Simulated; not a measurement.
# As6Tm, a composed functional: a self-consistent calculation at fixed positions

Program: an electronic-structure code (development build), plane waves with its own PAW datasets. The system is an isolated atom, molecule or cluster in a periodic box.

## Input

Lengths are in Å, energies in eV and positions fractional. Keys for the starting density, mixing and convergence are left out.

```yaml
crystal:
  lattice:
    - [14.730247, 0.0, 0.0]
    - [0.0, 14.730247, 0.0]
    - [0.0, 0.0, 14.730247]
  atoms:
    - { symbol: As, position: [0.5, 0.5, 0.316002828] }
    - { symbol: As, position: [0.5, 0.316002828, 0.5] }
    - { symbol: As, position: [0.683997172, 0.5, 0.5] }
    - { symbol: As, position: [0.316002828, 0.5, 0.5] }
    - { symbol: As, position: [0.5, 0.683997172, 0.5] }
    - { symbol: As, position: [0.5, 0.5, 0.683997172] }
    - { symbol: Tm, position: [0.5, 0.5, 0.5], spin: 2 }
kpoints:
  mp_grid: { grid: [1, 1, 1], shift: [0, 0, 0] }
magnetization:
  spin_polarized: true
scf:
  occupations: { method: cold, width: 0.0322 }
hamiltonian:
  pseudopotentials: { kind: paw }
  xc:
    exchange: hjs_pbesol
    correlation: pbesol
    exx: { coeff: 0.328, omega: 0.179 }
total_charge: 1
basis:
  ecutwfc: 420
```

## Result

- Free energy: -41798.7953 eV per cell, -5971.2565 eV per atom (its zero depends on the PAW datasets)
- Energy extrapolated to zero smearing: -41798.7953 eV per cell
- Valence electrons: 112
- k-points at the start of the run: 1
- Spin: collinear
- Total spin moment of the cell: about 2.0 μB

Electrons near each atom are the smooth valence density's integral over a sphere (radii in Å: As 1.40, Tm 1.40). The spheres may overlap, only waves up to 11 Å⁻¹ are summed, and the values aren't ionic charges. The spin moments are the program's own, from other spheres that don't overlap.

| Atom | Electrons | Spin moment, μB |
|---|---|---|
| As 1 | 13.57 | -0.99 |
| As 2 | 13.50 | 1.26 |
| As 3 | 13.55 | -0.26 |
| As 4 | 13.55 | -0.26 |
| As 5 | 13.50 | 1.26 |
| As 6 | 13.57 | -0.99 |
| Tm 7 | 20.98 | 2.11 |

Long-wave Fourier components of the smooth valence density, as its integral over the cell times exp(-iG·r), in electrons:

| h k l | d, Å | Re | Im |
|---|---|---|---|
| 0 0 1 | 14.730 | -92.3 | 0.00 |
| 0 1 0 | 14.730 | -92.6 | 0.00 |
| 1 0 0 | 14.730 | -92.4 | 0.00 |
| 0 1 1 | 10.416 | 73.7 | 0.00 |
| 0 1 -1 | 10.416 | 73.7 | 0.00 |
| 1 0 1 | 10.416 | 73.5 | 0.00 |
| 1 0 -1 | 10.416 | 73.5 | 0.00 |
| 1 1 0 | 10.416 | 73.7 | 0.00 |
| 1 -1 0 | 10.416 | 73.7 | 0.00 |
| 1 1 1 | 8.505 | -55.6 | 0.00 |
| 1 1 -1 | 8.505 | -55.6 | 0.00 |
| 1 -1 1 | 8.505 | -55.6 | 0.00 |
| 1 -1 -1 | 8.505 | -55.6 | 0.00 |
| 0 0 2 | 7.365 | 57.4 | 0.00 |

This state isn't known to be the ground state.
